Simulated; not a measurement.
# In6Tm2, PBE +U: a self-consistent calculation at fixed positions

Program: an electronic-structure code (development build), plane waves with its own PAW datasets. The cell matches entry 2310954 of the Crystallography Open Database, at 1.048 times its volume per atom.

## Input

Lengths are in Å, energies in eV and positions fractional. Keys for the starting density, mixing and convergence are left out.

```yaml
crystal:
  lattice:
    - [4.63267771, 4.63267771, 0.0]
    - [4.63267771, -4.63267771, 0.0]
    - [0.0, 0.0, 4.63267771]
  atoms:
    - { symbol: In, position: [0.25, 0.75, 0.5], spin: 0.0 }
    - { symbol: In, position: [0.75, 0.25, 0.5], spin: 0.0 }
    - { symbol: In, position: [0.25, 0.25, 0.5], spin: 0.0 }
    - { symbol: In, position: [0.75, 0.75, 0.5], spin: 0.0 }
    - { symbol: In, position: [0.0, 0.5, 0.0], spin: 0.0 }
    - { symbol: In, position: [0.5, 0.0, 0.0], spin: 0.0 }
    - { symbol: Tm, position: [0.0, 0.0, 0.0], spin: 2.0 }
    - { symbol: Tm, position: [0.5, 0.5, 0.0], spin: 2.0 }
kpoints:
  mp_grid: { grid: [3, 3, 4], shift: [0.5, 0.5, 0.0] }
magnetization:
  spin_polarized: true
scf:
  occupations: { method: fermi_dirac }
  lower_state_search: full
hamiltonian:
  pseudopotentials: { kind: paw }
  xc: pbe
  hubbard:
    projectors: all-electron-ortho-atomic
    sites: [{ species: Tm, l: f, u_eff: 7.2 }]
basis:
  ecutwfc: 420
```

## Result

- Free energy: -59411.7980 eV per cell, -7426.4748 eV per atom (its zero depends on the PAW datasets)
- Energy extrapolated to zero smearing: -59411.7177 eV per cell
- Valence electrons: 124
- k-points at the start of the run: 19 (the crystal's symmetry wasn't imposed)
- Spin: collinear
- Total spin moment of the cell: about 2.1 μB

Electrons near each atom are the smooth valence density's integral over a sphere (radii in Å: In 1.40, Tm 1.40). The spheres may overlap, only waves up to 11 Å⁻¹ are summed, and the values aren't ionic charges. The spin moments are the program's own, from other spheres that don't overlap.

| Atom | Electrons | Spin moment, μB |
|---|---|---|
| In 1 | 11.45 | 0.00 |
| In 2 | 11.45 | 0.00 |
| In 3 | 11.45 | 0.00 |
| In 4 | 11.45 | 0.00 |
| In 5 | 11.46 | 0.00 |
| In 6 | 11.46 | 0.00 |
| Tm 7 | 20.96 | 1.03 |
| Tm 8 | 20.96 | 1.03 |

Long-wave Fourier components of the smooth valence density, as its integral over the cell times exp(-iG·r), in electrons:

| h k l | d, Å | Re | Im |
|---|---|---|---|
| 0 0 1 | 4.633 | 18.3 | 0.00 |
| 1 1 0 | 4.633 | 18.2 | 0.00 |
| 1 -1 0 | 4.633 | 18.2 | 0.00 |
| 0 2 0 | 3.276 | 16.9 | 0.00 |
| 1 1 1 | 3.276 | 16.9 | 0.00 |
| 1 1 -1 | 3.276 | 16.9 | 0.00 |
| 1 -1 1 | 3.276 | 16.9 | 0.00 |
| 1 -1 -1 | 3.276 | 16.9 | 0.00 |
| 2 0 0 | 3.276 | 16.9 | 0.00 |
| 0 2 1 | 2.675 | 70.0 | 0.00 |
| 0 2 -1 | 2.675 | 70.0 | 0.00 |
| 2 0 1 | 2.675 | 70.0 | 0.00 |
| 2 0 -1 | 2.675 | 70.0 | 0.00 |
| 0 0 2 | 2.316 | 61.2 | 0.00 |

This state isn't known to be the ground state. An open f shell has many self-consistent states, and a run often ends in a higher one.
